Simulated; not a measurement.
# YZn5, PBE: a self-consistent calculation at fixed positions

Program: an electronic-structure code (development build), plane waves with its own PAW datasets. The cell is a known structure type with other elements put in, at an estimated volume. It was generated, and needn't be a real material.

## Input

Lengths are in Å, energies in eV and positions fractional. Keys for the starting density, mixing and convergence are left out.

```yaml
crystal:
  lattice:
    - [2.690573, 4.660207, 0.0]
    - [-2.690573, 4.660207, 0.0]
    - [0.0, 0.0, 4.227762]
  atoms:
    - { symbol: "Y", position: [0.0, 0.0, 0.0] }
    - { symbol: Zn, position: [0.5, 0.5, 0.5] }
    - { symbol: Zn, position: [0.5, 0.0, 0.5] }
    - { symbol: Zn, position: [0.0, 0.5, 0.5] }
    - { symbol: Zn, position: [0.3333, 0.3334, 0.0] }
    - { symbol: Zn, position: [0.6666, 0.6667, 0.0] }
kpoints:
  mp_grid: { grid: [4, 4, 4], shift: [0.0, 0.0, 0.0] }
magnetization:
  spin_polarized: false
scf:
  occupations: { method: gaussian, width: 0.1004 }
  lower_state_search: "off"
hamiltonian:
  pseudopotentials: { kind: paw }
  xc: pbe
basis:
  ecutwfc: 420
```

## Result

- Free energy: -20445.5132 eV per cell, -3407.5855 eV per atom (its zero depends on the PAW datasets)
- Energy extrapolated to zero smearing: -20445.5081 eV per cell
- Valence electrons: 71
- k-points at the start of the run: 21
- Spin: not polarised

Electrons near each atom are the smooth valence density's integral over a sphere (radii in Å: Y 1.40, Zn 1.40). The spheres may overlap, only waves up to 11 Å⁻¹ are summed, and the values aren't ionic charges.

| Atom | Electrons |
|---|---|
| Y 1 | 8.69 |
| Zn 2 | 11.39 |
| Zn 3 | 11.38 |
| Zn 4 | 11.38 |
| Zn 5 | 11.39 |
| Zn 6 | 11.39 |

Long-wave Fourier components of the smooth valence density, as its integral over the cell times exp(-iG·r), in electrons:

| h k l | d, Å | Re | Im |
|---|---|---|---|
| 0 1 0 | 4.660 | -12.6 | 0.00 |
| 1 0 0 | 4.660 | -12.6 | 0.00 |
| 1 1 0 | 4.660 | -12.6 | 0.00 |
| 0 0 1 | 4.228 | -2.73 | 0.00 |
| 0 1 1 | 3.131 | 5.41 | 0.00 |
| 0 1 -1 | 3.131 | 5.41 | 0.00 |
| 1 0 1 | 3.131 | 5.41 | 0.00 |
| 1 0 -1 | 3.131 | 5.41 | 0.00 |
| 1 1 1 | 3.131 | 5.41 | 0.00 |
| 1 1 -1 | 3.131 | 5.41 | 0.00 |
| 1 -1 0 | 2.691 | 12.4 | 0.01 |
| 1 2 0 | 2.691 | 12.4 | -0.01 |
| 2 1 0 | 2.691 | 12.4 | 0.01 |
| 0 2 0 | 2.330 | 18.0 | 0.00 |

This state isn't known to be the ground state.
